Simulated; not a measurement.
# Cs2Cl6Re, r2SCAN with spin-orbit coupling: a self-consistent calculation at fixed positions

Program: an electronic-structure code (development build), plane waves with its own PAW datasets. The cell matches entry 1539495 of the Crystallography Open Database, at 0.982 times its volume per atom.

## Input

Lengths are in Å, energies in eV and positions fractional. Keys for the starting density, mixing and convergence are left out.

```yaml
crystal:
  lattice:
    - [0.0, 5.095621, 5.095621]
    - [5.095621, 0.0, 5.095621]
    - [5.095621, 5.095621, 0.0]
  atoms:
    - { symbol: Cs, position: [0.25, 0.25, 0.25] }
    - { symbol: Cs, position: [0.75, 0.75, 0.75] }
    - { symbol: Cl, position: [0.7698, 0.2302, 0.2302] }
    - { symbol: Cl, position: [0.2302, 0.7698, 0.2302] }
    - { symbol: Cl, position: [0.2302, 0.7698, 0.7698] }
    - { symbol: Cl, position: [0.7698, 0.2302, 0.7698] }
    - { symbol: Cl, position: [0.2302, 0.2302, 0.7698] }
    - { symbol: Cl, position: [0.7698, 0.7698, 0.2302] }
    - { symbol: Re, position: [0.0, 0.0, 0.0] }
kpoints:
  mp_grid: { grid: [3, 3, 3], shift: [0.0, 0.0, 0.0] }
magnetization:
  noncollinear: true
  spin_orbit: true
scf:
  occupations: { method: fermi_dirac, width: 0.0788 }
hamiltonian:
  pseudopotentials: { kind: paw_fr }
  xc: r2scan
basis:
  ecutwfc: 500
```

## Result

- Free energy: -28715.2790 eV per cell, -3190.5866 eV per atom (its zero depends on the PAW datasets)
- Energy extrapolated to zero smearing: -28715.1987 eV per cell
- Valence electrons: 75
- k-points at the start of the run: 4
- Spin: spinor wavefunctions, with every site's spin moment under 0.01 μB

Electrons near each atom are the smooth valence density's integral over a sphere (radii in Å: Cs 1.40, Cl 1.28, Re 1.40). The spheres may overlap, only waves up to 11 Å⁻¹ are summed, and the values aren't ionic charges.

| Atom | Electrons |
|---|---|
| Cs 1 | 6.69 |
| Cs 2 | 6.69 |
| Cl 3 | 6.28 |
| Cl 4 | 6.28 |
| Cl 5 | 6.28 |
| Cl 6 | 6.28 |
| Cl 7 | 6.28 |
| Cl 8 | 6.28 |
| Re 9 | 13.66 |

Long-wave Fourier components of the smooth valence density, as its integral over the cell times exp(-iG·r), in electrons:

| h k l | d, Å | Re | Im |
|---|---|---|---|
| 0 0 1 | 5.884 | 16.8 | 0.00 |
| 0 1 0 | 5.884 | 16.8 | 0.00 |
| 1 0 0 | 5.884 | 16.8 | 0.00 |
| 1 1 1 | 5.884 | 16.8 | 0.00 |
| 0 1 1 | 5.096 | 11.4 | 0.00 |
| 1 0 1 | 5.096 | 11.4 | 0.00 |
| 1 1 0 | 5.096 | 11.4 | 0.00 |
| 0 1 -1 | 3.603 | 9.46 | 0.00 |
| 1 0 -1 | 3.603 | 9.46 | 0.00 |
| 1 1 2 | 3.603 | 9.46 | 0.00 |
| 1 2 1 | 3.603 | 9.46 | 0.00 |
| 1 -1 0 | 3.603 | 9.46 | 0.00 |
| 2 1 1 | 3.603 | 9.46 | 0.00 |
| 0 1 2 | 3.073 | 7.44 | 0.00 |

A later search on this cell and these settings reached a state 112 meV per atom lower, so the state above isn't the ground state.
